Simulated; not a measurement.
# CrRb2F6, BLYP: a self-consistent calculation at fixed positions

Program: an electronic-structure code (development build), plane waves with its own PAW datasets. The cell matches entry 1541454 of the Crystallography Open Database, at 1.003 times its volume per atom.

## Input

Lengths are in Å, energies in eV and positions fractional. Keys for the starting density, mixing and convergence are left out.

```yaml
crystal:
  lattice:
    - [0.0, 4.266261, 4.266261]
    - [4.266261, 0.0, 4.266261]
    - [4.266261, 4.266261, 0.0]
  atoms:
    - { symbol: Cr, position: [0.0, 0.0, 0.0] }
    - { symbol: Rb, position: [0.25, 0.25, 0.25] }
    - { symbol: Rb, position: [0.75, 0.75, 0.75] }
    - { symbol: F, position: [0.798, 0.202, 0.202] }
    - { symbol: F, position: [0.202, 0.798, 0.202] }
    - { symbol: F, position: [0.202, 0.798, 0.798] }
    - { symbol: F, position: [0.798, 0.202, 0.798] }
    - { symbol: F, position: [0.202, 0.202, 0.798] }
    - { symbol: F, position: [0.798, 0.798, 0.202] }
kpoints:
  mp_grid: { grid: [4, 4, 4], shift: [0.0, 0.0, 0.0] }
magnetization:
  spin_polarized: false
scf:
  occupations: { method: fermi_dirac }
  lower_state_search: "off"
hamiltonian:
  pseudopotentials: { kind: paw }
  xc: blyp
basis:
  ecutwfc: 420
```

## Result

- Free energy: -14815.4865 eV per cell, -1646.1652 eV per atom (its zero depends on the PAW datasets)
- Energy extrapolated to zero smearing: -14815.2994 eV per cell
- Valence electrons: 74
- k-points at the start of the run: 8
- Spin: not polarised

Electrons near each atom are the smooth valence density's integral over a sphere (radii in Å: Cr 1.40, Rb 1.40, F 0.96). The spheres may overlap, only waves up to 11 Å⁻¹ are summed, and the values aren't ionic charges.

| Atom | Electrons |
|---|---|
| Cr 1 | 17.29 |
| Rb 2 | 7.45 |
| Rb 3 | 7.45 |
| F 4 | 6.78 |
| F 5 | 6.78 |
| F 6 | 6.78 |
| F 7 | 6.78 |
| F 8 | 6.78 |
| F 9 | 6.78 |

Long-wave Fourier components of the smooth valence density, as its integral over the cell times exp(-iG·r), in electrons:

| h k l | d, Å | Re | Im |
|---|---|---|---|
| 0 0 1 | 4.926 | 23.0 | 0.00 |
| 0 1 0 | 4.926 | 23.0 | 0.00 |
| 1 0 0 | 4.926 | 23.0 | 0.00 |
| 1 1 1 | 4.926 | 23.0 | 0.00 |
| 0 1 1 | 4.266 | 14.0 | 0.00 |
| 1 0 1 | 4.266 | 14.0 | 0.00 |
| 1 1 0 | 4.266 | 14.0 | 0.00 |
| 0 1 -1 | 3.017 | 10.5 | 0.00 |
| 1 0 -1 | 3.017 | 10.5 | 0.00 |
| 1 1 2 | 3.017 | 10.5 | 0.00 |
| 1 -1 0 | 3.017 | 10.5 | 0.00 |
| 1 2 1 | 3.017 | 10.5 | 0.00 |
| 2 1 1 | 3.017 | 10.5 | 0.00 |
| 1 1 -1 | 2.573 | 6.32 | 0.00 |

This state isn't known to be the ground state.
